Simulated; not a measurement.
# Cu2Nb2O6, PBE +U: a self-consistent calculation at fixed positions

Program: an electronic-structure code (development build), plane waves with its own PAW datasets. The cell is a known structure type with other elements put in, then strained and with its atoms displaced. It was generated, and needn't be a real material.

## Input

Lengths are in Å, energies in eV and positions fractional. Keys for the starting density, mixing and convergence are left out.

```yaml
crystal:
  lattice:
    - [5.202131, -0.005746, 0.001707]
    - [-2.606042, 4.574425, -0.00283]
    - [-2.601228, 1.524724, 4.597268]
  atoms:
    - { symbol: Cu, position: [0.272079, 0.724469, 0.846201] }
    - { symbol: Cu, position: [0.804804, 0.203002, 0.366089] }
    - { symbol: Nb, position: [0.031328, 0.977732, 0.03675] }
    - { symbol: Nb, position: [0.536543, 0.481045, 0.536811] }
    - { symbol: O, position: [0.120218, 0.237496, 0.229815] }
    - { symbol: O, position: [0.742597, 0.625303, 0.255475] }
    - { symbol: O, position: [0.367402, 0.879871, 0.246322] }
    - { symbol: O, position: [0.258413, 0.345728, 0.745203] }
    - { symbol: O, position: [0.841697, 0.758742, 0.725445] }
    - { symbol: O, position: [0.620436, 0.140948, 0.730711] }
kpoints:
  mp_grid: { grid: [4, 4, 4], shift: [0.5, 0.5, 0.0] }
magnetization:
  spin_polarized: true
scf:
  occupations: { method: fermi_dirac, width: 0.1052 }
hamiltonian:
  pseudopotentials: { kind: paw }
  xc: pbe
  hubbard:
    projectors: all-electron-ortho-atomic
    sites:
      - { species: Cu, l: d, u_eff: 6.82 }
      - { species: Nb, l: d, u_eff: 1.08 }
basis:
  ecutwfc: 420
```

## Result

- Free energy: -25758.8913 eV per cell, -2575.8891 eV per atom (its zero depends on the PAW datasets)
- Energy extrapolated to zero smearing: -25758.8913 eV per cell
- Valence electrons: 100
- k-points at the start of the run: 32
- Spin: collinear, with every site's spin moment under 0.01 μB

Electrons near each atom are the smooth valence density's integral over a sphere (radii in Å: Cu 1.40, Nb 1.40, O 0.95). The spheres may overlap, only waves up to 11 Å⁻¹ are summed, and the values aren't ionic charges.

| Atom | Electrons |
|---|---|
| Cu 1 | 18.46 |
| Cu 2 | 18.67 |
| Nb 3 | 12.32 |
| Nb 4 | 12.67 |
| O 5 | 5.77 |
| O 6 | 5.79 |
| O 7 | 5.85 |
| O 8 | 5.77 |
| O 9 | 5.85 |
| O 10 | 5.86 |

Long-wave Fourier components of the smooth valence density, as the integral over the cell of the density times exp(-iG·r), in electrons:

| h k l | d, Å | Re | Im |
|---|---|---|---|
| 0 0 1 | 4.599 | -2.67 | 1.23 |
| 0 1 0 | 4.341 | 3.28 | -0.47 |
| 1 -1 -1 | 4.299 | -3.51 | -0.92 |
| 1 0 0 | 4.293 | 2.16 | -0.01 |
| 0 1 1 | 3.809 | -7.59 | 11.1 |
| 1 -1 0 | 3.786 | -6.50 | 7.72 |
| 1 0 -1 | 3.779 | -7.66 | -13.2 |
| 0 1 -1 | 2.755 | 24.4 | 25.3 |
| 1 -1 -2 | 2.742 | 24.8 | 24.3 |
| 1 0 1 | 2.741 | 24.3 | -29.5 |
| 1 -2 -1 | 2.632 | 27.6 | -4.21 |
| 1 1 0 | 2.627 | 27.4 | -2.68 |
| 2 -1 -1 | 2.601 | 26.5 | -4.44 |
| 0 1 2 | 2.361 | -0.83 | -1.40 |

This state isn't known to be the ground state.
